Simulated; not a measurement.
# Sr2InTaO6, a composed functional: a self-consistent calculation at fixed positions

Program: an electronic-structure code (development build), plane waves with its own PAW datasets. The cell is strained, with displaced atoms. It was generated, and needn't be a real material.

## Input

Lengths are in Å, energies in eV and positions fractional. Keys for the starting density, mixing and convergence are left out.

```yaml
crystal:
  lattice:
    - [-2.891725, 2.879606, 4.098059]
    - [2.927183, -2.880569, 4.132998]
    - [2.910718, 2.899563, -4.098711]
  atoms:
    - { symbol: Sr, position: [0.238374, 0.741662, 0.505875] }
    - { symbol: Sr, position: [0.748176, 0.23247, 0.479275] }
    - { symbol: In, position: [0.992867, 0.984759, 0.979458] }
    - { symbol: Ta, position: [0.498244, 0.48921, 0.986273] }
    - { symbol: O, position: [0.248627, 0.297022, 0.060089] }
    - { symbol: O, position: [0.758348, 0.711599, 0.976536] }
    - { symbol: O, position: [0.191727, 0.223831, 0.486678] }
    - { symbol: O, position: [0.273411, 0.763325, 0.973057] }
    - { symbol: O, position: [0.810903, 0.772035, 0.510375] }
    - { symbol: O, position: [0.742186, 0.24238, 0.050257] }
kpoints:
  mp_grid: { grid: [2, 2, 3], shift: [0, 0, 0] }
magnetization:
  spin_polarized: false
scf:
  occupations: { method: fermi_dirac }
hamiltonian:
  pseudopotentials: { kind: paw }
  xc:
    exchange: pbe
    correlation: pbe
    exx: { coeff: 0.23, omega: 0.299 }
basis:
  ecutwfc: 420
```

## Result

The hybrid ran on the mesh above. Its free energy and density were then corrected to a 4×4×5 mesh, by adding the change that a PBE run showed between the two meshes.

- Free energy: -26040.9186 eV per cell, -2604.0919 eV per atom (its zero depends on the PAW datasets)
- Valence electrons: 82
- k-points at the start of the run: 8
- Spin: not polarised

Electrons near each atom are the smooth valence density's integral over a sphere (radii in Å: Sr 1.40, In 1.40, Ta 1.40, O 0.95). The spheres may overlap, only waves up to 11 Å⁻¹ are summed, and the values aren't ionic charges.

| Atom | Electrons |
|---|---|
| Sr 1 | 8.02 |
| Sr 2 | 8.01 |
| In 3 | 12.09 |
| Ta 4 | 11.23 |
| O 5 | 5.73 |
| O 6 | 5.74 |
| O 7 | 5.72 |
| O 8 | 5.76 |
| O 9 | 5.77 |
| O 10 | 5.75 |

Long-wave Fourier components of the smooth valence density, as the integral over the cell of the density times exp(-iG·r), in electrons:

| h k l | d, Å | Re | Im |
|---|---|---|---|
| 0 1 0 | 4.785 | 0.55 | 0.46 |
| 1 0 -1 | 4.739 | -4.67 | 0.07 |
| 0 1 -1 | 4.730 | 3.93 | -0.01 |
| 1 0 0 | 4.729 | 4.47 | 0.35 |
| 0 0 1 | 4.120 | 15.0 | -0.70 |
| 1 1 -1 | 4.115 | 13.9 | -1.63 |
| 1 -1 0 | 4.094 | 15.1 | -0.29 |
| 1 1 0 | 2.922 | 14.7 | 2.46 |
| 1 -1 -1 | 2.919 | 12.1 | -2.15 |
| 0 2 -1 | 2.913 | 14.1 | 1.10 |
| 1 1 -2 | 2.902 | 12.5 | -2.05 |
| 2 0 -1 | 2.892 | 12.6 | -0.95 |
| 1 -1 1 | 2.889 | 13.8 | 0.88 |
| 0 1 1 | 2.496 | -6.69 | 1.18 |

This state isn't known to be the ground state.
